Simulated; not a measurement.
# SiCu2Se4Mn, PBE with spin-orbit coupling: a self-consistent calculation at fixed positions

Program: an electronic-structure code (development build), plane waves with its own PAW datasets. The cell is a known structure type with other elements put in, at an estimated volume. It was generated, and needn't be a real material.

## Input

Lengths are in Å, energies in eV and positions fractional. Keys for the starting density, mixing and convergence are left out.

```yaml
crystal:
  lattice:
    - [0.0, 5.55924, 0.0]
    - [5.55924, 0.0, 0.0]
    - [2.77962, 2.77962, -5.344973]
  atoms:
    - { symbol: Si, position: [0.5, 0.5, 0.0] }
    - { symbol: Cu, position: [0.25, 0.75, 0.5] }
    - { symbol: Cu, position: [0.75, 0.25, 0.5] }
    - { symbol: Se, position: [0.4042, 0.4042, 0.7326] }
    - { symbol: Se, position: [0.5958, 0.1368, 0.2674] }
    - { symbol: Se, position: [0.8632, 0.8632, 0.7326] }
    - { symbol: Se, position: [0.1368, 0.5958, 0.2674] }
    - { symbol: Mn, position: [0.0, 0.0, 0.0] }
kpoints:
  mp_grid: { grid: [4, 4, 4], shift: [0.0, 0.0, 0.5] }
magnetization:
  noncollinear: true
  spin_orbit: true
scf:
  occupations: { method: fermi_dirac }
hamiltonian:
  pseudopotentials: { kind: paw_fr }
  xc: pbe
basis:
  ecutwfc: 420
```

## Result

- Free energy: -39662.8099 eV per cell, -4957.8512 eV per atom (its zero depends on the PAW datasets)
- Energy extrapolated to zero smearing: -39662.6537 eV per cell
- Valence electrons: 121
- k-points at the start of the run: 11
- Spin: spinor wavefunctions, with every site's spin moment under 0.01 μB

Electrons near each atom are the smooth valence density's integral over a sphere (radii in Å: Si 1.40, Cu 1.40, Se 1.40, Mn 1.40). The spheres may overlap, only waves up to 11 Å⁻¹ are summed, and the values aren't ionic charges.

| Atom | Electrons |
|---|---|
| Si 1 | 3.65 |
| Cu 2 | 18.84 |
| Cu 3 | 18.84 |
| Se 4 | 15.23 |
| Se 5 | 15.23 |
| Se 6 | 15.23 |
| Se 7 | 15.23 |
| Mn 8 | 14.18 |

Long-wave Fourier components of the smooth valence density, as the integral over the cell of the density times exp(-iG·r), in electrons:

| h k l | d, Å | Re | Im |
|---|---|---|---|
| 0 0 1 | 5.345 | -24.9 | 0.00 |
| 0 1 0 | 4.932 | 5.80 | 0.00 |
| 0 1 1 | 4.932 | 5.80 | 0.00 |
| 1 0 0 | 4.932 | 5.80 | 0.00 |
| 1 0 1 | 4.932 | 5.80 | 0.00 |
| 1 1 1 | 3.931 | -17.7 | 0.00 |
| 1 -1 0 | 3.931 | -17.7 | 0.00 |
| 1 1 0 | 3.167 | 41.6 | 44.0 |
| 1 1 2 | 3.167 | 41.6 | -44.0 |
| 1 -1 1 | 3.167 | 41.6 | 44.0 |
| 1 -1 -1 | 3.167 | 41.6 | -44.0 |
| 0 1 2 | 3.000 | 14.0 | 0.00 |
| 0 1 -1 | 3.000 | 14.0 | 0.00 |
| 1 0 2 | 3.000 | 14.0 | 0.00 |

A later search on this cell and these settings reached a state 298 meV per atom lower, so the state above isn't the ground state.
